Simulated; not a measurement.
# Bi2Cd2I2Se4, r2SCAN: a self-consistent calculation at fixed positions

Program: an electronic-structure code (development build), plane waves with its own PAW datasets. The cell is disordered. It was generated, and needn't be a real material.

## Input

Lengths are in Å, energies in eV and positions fractional. Keys for the starting density, mixing and convergence are left out.

```yaml
crystal:
  lattice:
    - [5.643203, -0.771151, 0.76657]
    - [-0.310825, 7.829656, 0.078344]
    - [0.283877, -0.646374, 7.658948]
  atoms:
    - { symbol: Bi, position: [0.685607, 0.946333, 0.353107] }
    - { symbol: Bi, position: [0.472169, 0.059982, 0.788371] }
    - { symbol: Cd, position: [0.680981, 0.404444, 0.414249] }
    - { symbol: Cd, position: [0.902035, 0.846794, 0.876633] }
    - { symbol: I, position: [0.11625, 0.203446, 0.543892] }
    - { symbol: I, position: [0.112358, 0.251788, 0.117519] }
    - { symbol: Se, position: [0.341356, 0.551945, 0.7615] }
    - { symbol: Se, position: [0.800789, 0.434134, 0.817985] }
    - { symbol: Se, position: [0.488829, 0.601141, 0.127051] }
    - { symbol: Se, position: [0.134167, 0.695978, 0.474271] }
kpoints:
  mp_grid: { grid: [3, 3, 3], shift: [0.5, 0.5, 0.0] }
magnetization:
  spin_polarized: false
scf:
  occupations: { method: fermi_dirac, width: 0.1229 }
  lower_state_search: "off"
hamiltonian:
  pseudopotentials: { kind: paw }
  xc: r2scan
basis:
  ecutwfc: 500
```

## Result

- Free energy: -78323.5538 eV per cell, -7832.3554 eV per atom (its zero depends on the PAW datasets)
- Energy extrapolated to zero smearing: -78323.3682 eV per cell
- Valence electrons: 168
- k-points at the start of the run: 14
- Spin: not polarised

Electrons near each atom are the smooth valence density's integral over a sphere (radii in Å: Bi 1.40, Cd 1.40, I 1.40, Se 1.40). The spheres may overlap, only waves up to 11 Å⁻¹ are summed, and the values aren't ionic charges.

| Atom | Electrons |
|---|---|
| Bi 1 | 12.57 |
| Bi 2 | 12.59 |
| Cd 3 | 18.44 |
| Cd 4 | 18.49 |
| I 5 | 15.02 |
| I 6 | 15.03 |
| Se 7 | 14.65 |
| Se 8 | 14.66 |
| Se 9 | 14.65 |
| Se 10 | 14.67 |

Long-wave Fourier components of the smooth valence density, as its integral over the cell times exp(-iG·r), in electrons:

| h k l | d, Å | Re | Im |
|---|---|---|---|
| 0 1 0 | 7.712 | -20.4 | -4.30 |
| 0 0 1 | 7.557 | -8.00 | 14.9 |
| 1 0 0 | 5.579 | 4.07 | 6.02 |
| 0 1 -1 | 5.526 | 6.42 | 7.14 |
| 0 1 1 | 5.278 | -3.09 | 9.61 |
| 1 -1 0 | 4.912 | 15.0 | 7.41 |
| 1 0 1 | 4.905 | 1.74 | 9.71 |
| 1 -1 1 | 4.504 | 38.8 | 1.92 |
| 1 1 0 | 4.209 | 11.1 | -4.03 |
| 1 0 -1 | 4.162 | -7.57 | -3.20 |
| 0 2 0 | 3.856 | 5.01 | 3.70 |
| 1 1 1 | 3.851 | -21.6 | -6.96 |
| 1 -1 -1 | 3.817 | 6.95 | 18.3 |
| 0 0 2 | 3.779 | -1.15 | 26.8 |

This state isn't known to be the ground state.
